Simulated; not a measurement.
# SnLuPd2, r2SCAN: a self-consistent calculation at fixed positions

Program: an electronic-structure code (development build), plane waves with its own PAW datasets. The cell is strained, with displaced atoms. It was generated, and needn't be a real material.

## Input

Lengths are in Å, energies in eV and positions fractional. Keys for the starting density, mixing and convergence are left out.

```yaml
crystal:
  lattice:
    - [-0.009266, 3.385094, 3.360429]
    - [3.312731, 0.001444, 3.349719]
    - [3.248566, 3.310219, 0.065608]
  atoms:
    - { symbol: Sn, position: [0.496525, 0.507454, 0.526573] }
    - { symbol: Lu, position: [0.994036, 0.005473, 0.023832] }
    - { symbol: Pd, position: [0.265944, 0.250619, 0.257093] }
    - { symbol: Pd, position: [0.72, 0.811441, 0.688009] }
kpoints:
  mp_grid: { grid: [5, 5, 5], shift: [0.0, 0.5, 0.5] }
magnetization:
  spin_polarized: false
scf:
  occupations: { method: fermi_dirac, width: 0.0394 }
  lower_state_search: "off"
hamiltonian:
  pseudopotentials: { kind: paw }
  xc: r2scan
basis:
  ecutwfc: 500
```

## Result

- Free energy: -34757.0294 eV per cell, -8689.2573 eV per atom (its zero depends on the PAW datasets)
- Energy extrapolated to zero smearing: -34757.0245 eV per cell
- Valence electrons: 75
- k-points at the start of the run: 63
- Spin: not polarised

Electrons near each atom are the smooth valence density's integral over a sphere (radii in Å: Sn 1.40, Lu 1.40, Pd 1.40). The spheres may overlap, only waves up to 11 Å⁻¹ are summed, and the values aren't ionic charges.

| Atom | Electrons |
|---|---|
| Sn 1 | 12.38 |
| Lu 2 | 23.05 |
| Pd 3 | 17.44 |
| Pd 4 | 17.51 |

Long-wave Fourier components of the smooth valence density, as its integral over the cell times exp(-iG·r), in electrons:

| h k l | d, Å | Re | Im |
|---|---|---|---|
| 1 0 0 | 3.866 | 5.67 | 0.33 |
| 1 1 1 | 3.853 | 14.3 | -0.87 |
| 0 1 0 | 3.851 | 14.8 | -1.22 |
| 0 0 1 | 3.752 | 3.73 | -2.30 |
| 1 0 1 | 3.346 | 3.83 | -8.47 |
| 1 1 0 | 3.321 | 2.13 | 3.65 |
| 0 1 1 | 3.284 | 1.34 | -4.64 |
| 2 1 1 | 2.385 | 38.7 | -1.51 |
| 1 -1 0 | 2.370 | 38.0 | 5.66 |
| 1 2 1 | 2.355 | 38.7 | -7.31 |
| 0 1 -1 | 2.330 | 36.1 | -3.62 |
| 1 1 2 | 2.318 | 36.0 | -3.12 |
| 1 0 -1 | 2.316 | 38.0 | 1.51 |
| 2 0 1 | 2.035 | 14.6 | 1.60 |

This state isn't known to be the ground state.
